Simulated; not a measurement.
# Co3TbGa2, a composed functional: a self-consistent calculation at fixed positions

Program: an electronic-structure code (development build), plane waves with its own PAW datasets. The cell is strained, with displaced atoms. It was generated, and needn't be a real material.

## Input

Lengths are in Å, energies in eV and positions fractional. Keys for the starting density, mixing and convergence are left out.

```yaml
crystal:
  lattice:
    - [4.472087, 7.816203, -0.032682]
    - [-4.481872, 7.821852, -0.02994]
    - [-0.001264, -0.016668, 4.135799]
  atoms:
    - { symbol: Co, position: [0.496744, 0.499809, 0.484953] }
    - { symbol: Co, position: [0.489438, 0.00257, 0.498624] }
    - { symbol: Co, position: [0.009093, 0.501744, 0.512548] }
    - { symbol: Tb, position: [0.002004, 0.99859, 0.980396] }
    - { symbol: Ga, position: [0.332015, 0.331722, 0.004665] }
    - { symbol: Ga, position: [0.660244, 0.675516, 0.004617] }
kpoints:
  mp_grid: { grid: [3, 3, 4], shift: [0.0, 0.0, 0.5] }
magnetization:
  spin_polarized: false
scf:
  occupations: { method: fermi_dirac, width: 0.0681 }
  lower_state_search: "off"
hamiltonian:
  pseudopotentials: { kind: paw }
  xc: { exchange: { slater: 0.53, rpbe: 0.47 }, correlation: lyp }
basis:
  ecutwfc: 420
```

## Result

- Free energy: -32462.0834 eV per cell, -5410.3472 eV per atom (its zero depends on the PAW datasets)
- Energy extrapolated to zero smearing: -32461.4852 eV per cell
- Valence electrons: 96
- k-points at the start of the run: 18
- Spin: not polarised

Electrons near each atom are the smooth valence density's integral over a sphere (radii in Å: Co 1.39, Tb 1.40, Ga 1.40). The spheres may overlap, only waves up to 11 Å⁻¹ are summed, and the values aren't ionic charges.

| Atom | Electrons |
|---|---|
| Co 1 | 15.80 |
| Co 2 | 15.80 |
| Co 3 | 15.79 |
| Tb 4 | 16.71 |
| Ga 5 | 11.50 |
| Ga 6 | 11.47 |

Long-wave Fourier components of the smooth valence density, as its integral over the cell times exp(-iG·r), in electrons:

| h k l | d, Å | Re | Im |
|---|---|---|---|
| 1 1 0 | 7.819 | -11.5 | 0.56 |
| 0 1 0 | 7.774 | -10.5 | 0.31 |
| 1 0 0 | 7.766 | -11.5 | -2.86 |
| 1 2 0 | 4.507 | 21.4 | -2.38 |
| 2 1 0 | 4.502 | 21.4 | 3.24 |
| 1 -1 0 | 4.477 | 21.4 | 0.44 |
| 0 0 1 | 4.136 | -8.13 | 0.75 |
| 2 2 0 | 3.909 | 46.0 | -0.03 |
| 0 2 0 | 3.887 | 44.4 | 0.05 |
| 2 0 0 | 3.883 | 45.9 | 0.00 |
| 1 1 -1 | 3.668 | 16.5 | -0.25 |
| 1 0 -1 | 3.657 | 16.5 | -2.86 |
| 0 1 -1 | 3.656 | 17.3 | -1.57 |
| 0 1 1 | 3.646 | 17.2 | 2.39 |

This state isn't known to be the ground state.
